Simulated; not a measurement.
# Br4Bi2Cu2S2, a composed functional: a self-consistent calculation at fixed positions

Program: an electronic-structure code (development build), plane waves with its own PAW datasets. The cell is a known structure type with other elements put in, then strained and with its atoms displaced. It was generated, and needn't be a real material.

## Input

Lengths are in Å, energies in eV and positions fractional. Keys for the starting density, mixing and convergence are left out.

```yaml
crystal:
  lattice:
    - [3.958404, 0.0669, -0.075716]
    - [1.863697, -7.114929, -0.116339]
    - [0.168249, -0.101009, -9.140554]
  atoms:
    - { symbol: Br, position: [0.239688, 0.330981, 0.454625] }
    - { symbol: Br, position: [0.643353, 0.722118, 0.928193] }
    - { symbol: Br, position: [0.699876, 0.674032, 0.57918] }
    - { symbol: Br, position: [0.352525, 0.354637, 0.041589] }
    - { symbol: Bi, position: [0.290935, 0.436315, 0.767873] }
    - { symbol: Bi, position: [0.695028, 0.600352, 0.256127] }
    - { symbol: Cu, position: [0.063515, 0.973894, 0.500225] }
    - { symbol: Cu, position: [0.929151, 0.003007, 0.967123] }
    - { symbol: S, position: [0.829971, 0.156285, 0.742882] }
    - { symbol: S, position: [0.102051, 0.827192, 0.242865] }
kpoints:
  mp_grid: { grid: [3, 2, 1], shift: [0, 0, 0] }
magnetization:
  spin_polarized: false
scf:
  occupations: { method: fermi_dirac }
hamiltonian:
  pseudopotentials: { kind: paw }
  xc:
    exchange: pbe
    correlation: pbe
    exx: { coeff: 0.183, omega: 0.303 }
basis:
  ecutwfc: 420
```

## Result

The hybrid ran on the mesh above. Its free energy and density were then corrected to a 5×3×2 mesh, by adding the change that a PBE run showed between the two meshes.

- Free energy: -50992.8620 eV per cell, -5099.2862 eV per atom (its zero depends on the PAW datasets)
- Valence electrons: 108
- k-points at the start of the run: 4
- Spin: not polarised

Electrons near each atom are the smooth valence density's integral over a sphere (radii in Å: Br 1.40, Bi 1.40, Cu 1.40, S 1.32). The spheres may overlap, only waves up to 11 Å⁻¹ are summed, and the values aren't ionic charges.

| Atom | Electrons |
|---|---|
| Br 1 | 6.09 |
| Br 2 | 6.11 |
| Br 3 | 6.08 |
| Br 4 | 6.17 |
| Bi 5 | 12.63 |
| Bi 6 | 12.61 |
| Cu 7 | 18.00 |
| Cu 8 | 18.18 |
| S 9 | 5.27 |
| S 10 | 5.32 |

Long-wave Fourier components of the smooth valence density, as its integral over the cell times exp(-iG·r), in electrons:

| h k l | d, Å | Re | Im |
|---|---|---|---|
| 0 0 1 | 9.134 | 0.75 | 6.13 |
| 0 1 0 | 7.144 | 8.23 | 6.62 |
| 0 1 1 | 5.691 | 12.5 | 0.23 |
| 0 1 -1 | 5.566 | -13.1 | -5.33 |
| 0 0 2 | 4.567 | 16.1 | 9.17 |
| 0 1 2 | 3.889 | 38.7 | 3.48 |
| 1 0 0 | 3.845 | 22.1 | 1.15 |
| 0 1 -2 | 3.808 | 36.9 | -5.88 |
| 1 1 0 | 3.779 | 22.5 | 4.80 |
| 1 0 1 | 3.583 | 2.04 | 12.9 |
| 0 2 0 | 3.572 | 27.7 | 4.38 |
| 1 1 1 | 3.545 | -13.0 | 16.4 |
| 1 0 -1 | 3.505 | -10.3 | 9.71 |
| 1 1 -1 | 3.441 | 14.7 | 9.52 |

This state isn't known to be the ground state.
